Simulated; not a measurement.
# RuPb, a composed functional: a self-consistent calculation at fixed positions

Program: an electronic-structure code (development build), plane waves with its own PAW datasets. The cell is a known structure type with other elements put in, then strained and with its atoms displaced. It was generated, and needn't be a real material.

## Input

Lengths are in Å, energies in eV and positions fractional. Keys for the starting density, mixing and convergence are left out.

```yaml
crystal:
  lattice:
    - [3.481281, -0.024003, -0.021482]
    - [-0.024003, 3.472978, -0.152935]
    - [-0.021482, -0.152935, 3.575075]
  atoms:
    - { symbol: Ru, position: [0.501381, 0.498177, 0.499077] }
    - { symbol: Pb, position: [0.982593, 0.011343, 0.988895] }
kpoints:
  mp_grid: { grid: [5, 5, 5], shift: [0.5, 0.0, 0.5] }
magnetization:
  spin_polarized: false
scf:
  occupations: { method: gaussian, width: 0.0608 }
  lower_state_search: "off"
hamiltonian:
  pseudopotentials: { kind: paw }
  xc:
    exchange: { pbe: { weight: 1.0, kappa: 0.855, mu: 0.1726 } }
    correlation: lyp
basis:
  ecutwfc: 420
```

## Result

- Free energy: -17652.8620 eV per cell, -8826.4310 eV per atom (its zero depends on the PAW datasets)
- Energy extrapolated to zero smearing: -17652.8609 eV per cell
- Valence electrons: 30
- k-points at the start of the run: 63
- Spin: not polarised

Electrons near each atom are the smooth valence density's integral over a sphere (radii in Å: Ru 1.40, Pb 1.40). The spheres may overlap, only waves up to 11 Å⁻¹ are summed, and the values aren't ionic charges.

| Atom | Electrons |
|---|---|
| Ru 1 | 14.85 |
| Pb 2 | 12.07 |

Long-wave Fourier components of the smooth valence density, as its integral over the cell times exp(-iG·r), in electrons:

| h k l | d, Å | Re | Im |
|---|---|---|---|
| 0 0 1 | 3.565 | -2.37 | 0.55 |
| 1 0 0 | 3.481 | -2.37 | 1.04 |
| 0 1 0 | 3.463 | -2.32 | -0.74 |
| 0 1 -1 | 2.599 | 14.6 | -0.84 |
| 1 0 -1 | 2.507 | 14.0 | 0.12 |
| 1 0 1 | 2.474 | 13.7 | 1.02 |
| 1 -1 0 | 2.473 | 13.7 | 0.90 |
| 1 1 0 | 2.437 | 13.5 | 0.24 |
| 0 1 1 | 2.383 | 13.1 | 0.12 |
| 1 -1 1 | 2.084 | -1.77 | 1.23 |
| 1 1 -1 | 2.081 | -1.63 | -0.12 |
| 1 -1 -1 | 1.984 | -1.56 | 0.61 |
| 1 1 1 | 1.949 | -1.53 | 0.39 |
| 0 0 2 | 1.782 | 8.04 | 0.53 |

This state isn't known to be the ground state.
